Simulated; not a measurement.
# Sb2YbMg2, PBE0: a self-consistent calculation at fixed positions

Program: an electronic-structure code (development build), plane waves with its own PAW datasets. The cell is strained, with displaced atoms. It was generated, and needn't be a real material.

## Input

Lengths are in Å, energies in eV and positions fractional. Keys for the starting density, mixing and convergence are left out.

```yaml
crystal:
  lattice:
    - [4.594583, -0.015555, -0.080965]
    - [-2.310762, 4.009725, 0.024097]
    - [-0.131285, -0.030679, 7.730426]
  atoms:
    - { symbol: Sb, position: [0.653408, 0.318364, 0.24335] }
    - { symbol: Sb, position: [0.342799, 0.658613, 0.762853] }
    - { symbol: Yb, position: [0.000992, 0.998709, 0.998259] }
    - { symbol: Mg, position: [0.655984, 0.332674, 0.628908] }
    - { symbol: Mg, position: [0.327859, 0.658085, 0.375834] }
kpoints:
  mp_grid: { grid: [3, 3, 1], shift: [0, 0, 0] }
magnetization:
  spin_polarized: false
scf:
  occupations: { method: cold, width: 0.1259 }
hamiltonian:
  pseudopotentials: { kind: paw }
  xc: pbe0
basis:
  ecutwfc: 420
```

## Result

The hybrid ran on the mesh above. Its free energy and density were then corrected to a 5×5×3 mesh, by adding the change that a PBE run showed between the two meshes.

- Free energy: -30620.2612 eV per cell, -6124.0522 eV per atom (its zero depends on the PAW datasets)
- Valence electrons: 74
- k-points at the start of the run: 5
- Spin: not polarised

Electrons near each atom are the smooth valence density's integral over a sphere (radii in Å: Sb 1.40, Yb 1.40, Mg 1.40). The spheres may overlap, only waves up to 11 Å⁻¹ are summed, and the values aren't ionic charges.

| Atom | Electrons |
|---|---|
| Sb 1 | 13.28 |
| Sb 2 | 13.30 |
| Yb 3 | 22.03 |
| Mg 4 | 8.87 |
| Mg 5 | 8.87 |

Long-wave Fourier components of the smooth valence density, as its integral over the cell times exp(-iG·r), in electrons:

| h k l | d, Å | Re | Im |
|---|---|---|---|
| 0 0 1 | 7.727 | 11.0 | 0.40 |
| 0 1 0 | 4.002 | 0.16 | -0.86 |
| 1 -1 0 | 3.995 | 1.61 | 0.19 |
| 1 0 0 | 3.971 | -1.48 | -0.67 |
| 0 0 2 | 3.863 | -2.99 | 1.26 |
| 1 -1 -1 | 3.587 | 31.1 | -1.36 |
| 1 0 -1 | 3.582 | 15.2 | 0.10 |
| 0 1 -1 | 3.566 | 31.5 | 1.38 |
| 0 1 1 | 3.542 | 14.4 | -0.42 |
| 1 -1 1 | 3.512 | 13.9 | 1.52 |
| 1 0 1 | 3.484 | 30.0 | -0.18 |
| 1 0 -2 | 2.818 | 12.0 | -1.00 |
| 1 -1 -2 | 2.814 | 37.6 | -0.15 |
| 0 1 -2 | 2.791 | 37.3 | 1.55 |

This state isn't known to be the ground state.
